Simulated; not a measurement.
# HAl2Sr, PBE: a self-consistent calculation at fixed positions

Program: an electronic-structure code (development build), plane waves with its own PAW datasets. The cell is a crystal's, with a point defect. It was generated, and needn't be a real material.

## Input

Lengths are in Å, energies in eV and positions fractional. Keys for the starting density, mixing and convergence are left out.

```yaml
crystal:
  lattice:
    - [2.309155, 4.0438, 0.057707]
    - [-2.282313, 4.028303, 0.002163]
    - [0.057951, 0.036064, 4.667662]
  atoms:
    - { symbol: H, position: [0.635715, 0.707493, 0.900824] }
    - { symbol: Al, position: [0.382936, 0.358537, 0.463807] }
    - { symbol: Al, position: [0.646499, 0.656139, 0.53384] }
    - { symbol: Sr, position: [0.002369, 0.032392, 0.00992] }
kpoints:
  mp_grid: { grid: [5, 5, 4], shift: [0.0, 0.5, 0.0] }
magnetization:
  spin_polarized: false
scf:
  occupations: { method: methfessel_paxton, width: 0.0107 }
  lower_state_search: "off"
hamiltonian:
  pseudopotentials: { kind: paw }
  xc: pbe
basis:
  ecutwfc: 420
```

## Result

- Free energy: -4635.2340 eV per cell, -1158.8085 eV per atom (its zero depends on the PAW datasets)
- Energy extrapolated to zero smearing: -4635.2340 eV per cell
- Valence electrons: 17
- k-points at the start of the run: 51
- Spin: not polarised

Electrons near each atom are the smooth valence density's integral over a sphere (radii in Å: H 0.66, Al 1.40, Sr 1.40). The spheres may overlap, only waves up to 11 Å⁻¹ are summed, and the values aren't ionic charges.

| Atom | Electrons |
|---|---|
| H 1 | 0.65 |
| Al 2 | 2.05 |
| Al 3 | 2.18 |
| Sr 4 | 8.02 |

Long-wave Fourier components of the smooth valence density, as its integral over the cell times exp(-iG·r), in electrons:

| h k l | d, Å | Re | Im |
|---|---|---|---|
| 0 0 1 | 4.666 | 4.48 | 0.04 |
| 1 1 0 | 4.036 | 5.12 | -1.95 |
| 1 0 0 | 4.001 | 3.91 | 0.67 |
| 0 1 0 | 3.979 | 4.31 | -0.39 |
| 1 0 1 | 3.082 | 4.57 | -0.29 |
| 1 1 1 | 3.075 | 4.97 | -2.05 |
| 0 1 -1 | 3.049 | 5.72 | -0.01 |
| 1 1 -1 | 3.030 | 3.81 | -0.96 |
| 0 1 1 | 3.007 | 4.27 | -0.81 |
| 1 0 -1 | 2.995 | 5.32 | 0.83 |
| 0 0 2 | 2.333 | 3.51 | 0.25 |
| 2 1 0 | 2.328 | 3.56 | -0.62 |
| 1 2 0 | 2.315 | 3.28 | -1.45 |
| 1 -1 0 | 2.295 | 3.56 | 0.83 |

This state isn't known to be the ground state.
